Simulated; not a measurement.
# CsCrP2S7, r2SCAN: a self-consistent calculation at fixed positions

Program: an electronic-structure code (development build), plane waves with its own PAW datasets. The cell is a slab in vacuum. It was generated, and needn't be a real material.

## Input

Lengths are in Å, energies in eV and positions fractional. Keys for the starting density, mixing and convergence are left out.

```yaml
crystal:
  lattice:
    - [6.612848, 0.0, 0.0]
    - [-0.671685, 6.542253, 0.0]
    - [0.0, 0.0, 22.27828667]
  atoms:
    - { symbol: Cs, position: [0.987194, 0.192297, 0.61846258] }
    - { symbol: Cr, position: [0.526614, 0.550151, 0.4652104], spin: 3.0 }
    - { symbol: P, position: [0.985102, 0.721792, 0.48716016] }
    - { symbol: P, position: [0.369788, 0.092901, 0.44299138] }
    - { symbol: S, position: [0.743051, 0.703307, 0.55112334] }
    - { symbol: S, position: [0.370541, 0.339235, 0.38153742] }
    - { symbol: S, position: [0.863782, 0.544467, 0.41103094] }
    - { symbol: S, position: [0.526547, 0.215333, 0.51416931] }
    - { symbol: S, position: [0.24194, 0.6126, 0.53427661] }
    - { symbol: S, position: [0.461052, 0.846562, 0.39750656] }
    - { symbol: S, position: [0.046765, 0.029758, 0.46539572] }
kpoints:
  mp_grid: { grid: [3, 3, 1], shift: [0.0, 0.0, 0.0] }
magnetization:
  spin_polarized: true
scf:
  occupations: { method: fermi_dirac, width: 0.1078 }
hamiltonian:
  pseudopotentials: { kind: paw }
  xc: r2scan
efield:
  axis: 3
  dipole_correction: true
basis:
  ecutwfc: 500
```

## Result

- Free energy: -16933.9400 eV per cell, -1539.4491 eV per atom (its zero depends on the PAW datasets)
- Energy extrapolated to zero smearing: -16933.9398 eV per cell
- Valence electrons: 75
- k-points at the start of the run: 5
- Spin: collinear
- Total spin moment of the cell: about 3.0 μB

Electrons near each atom are the smooth valence density's integral over a sphere (radii in Å: Cs 1.40, Cr 1.40, P 1.39, S 1.32). The spheres may overlap, only waves up to 11 Å⁻¹ are summed, and the values aren't ionic charges. The spin moments are the program's own, from other spheres that don't overlap.

| Atom | Electrons | Spin moment, μB |
|---|---|---|
| Cs 1 | 6.66 | 0.00 |
| Cr 2 | 13.07 | 2.83 |
| P 3 | 5.07 | 0.01 |
| P 4 | 5.32 | 0.01 |
| S 5 | 5.36 | -0.01 |
| S 6 | 5.31 | -0.03 |
| S 7 | 5.25 | -0.03 |
| S 8 | 5.49 | -0.02 |
| S 9 | 5.34 | -0.02 |
| S 10 | 5.38 | -0.02 |
| S 11 | 5.47 | 0.01 |

Long-wave Fourier components of the smooth valence density, as its integral over the cell times exp(-iG·r), in electrons:

| h k l | d, Å | Re | Im |
|---|---|---|---|
| 0 0 1 | 22.278 | -66.7 | -7.69 |
| 0 0 2 | 11.139 | 46.0 | 13.1 |
| 0 0 3 | 7.426 | -22.6 | -15.0 |
| 1 0 0 | 6.578 | -9.61 | -1.48 |
| 0 1 0 | 6.542 | -10.9 | 2.85 |
| 1 0 1 | 6.309 | 6.70 | 10.7 |
| 1 0 -1 | 6.309 | 12.5 | -8.78 |
| 0 1 1 | 6.277 | 13.4 | -0.86 |
| 0 1 -1 | 6.277 | 7.66 | -7.71 |
| 1 0 2 | 5.664 | -5.21 | -14.2 |
| 1 0 -2 | 5.664 | -13.5 | 14.6 |
| 0 1 2 | 5.641 | -13.2 | 2.19 |
| 0 1 -2 | 5.641 | -5.43 | 12.3 |
| 0 0 4 | 5.570 | 5.73 | 13.4 |

This state isn't known to be the ground state.
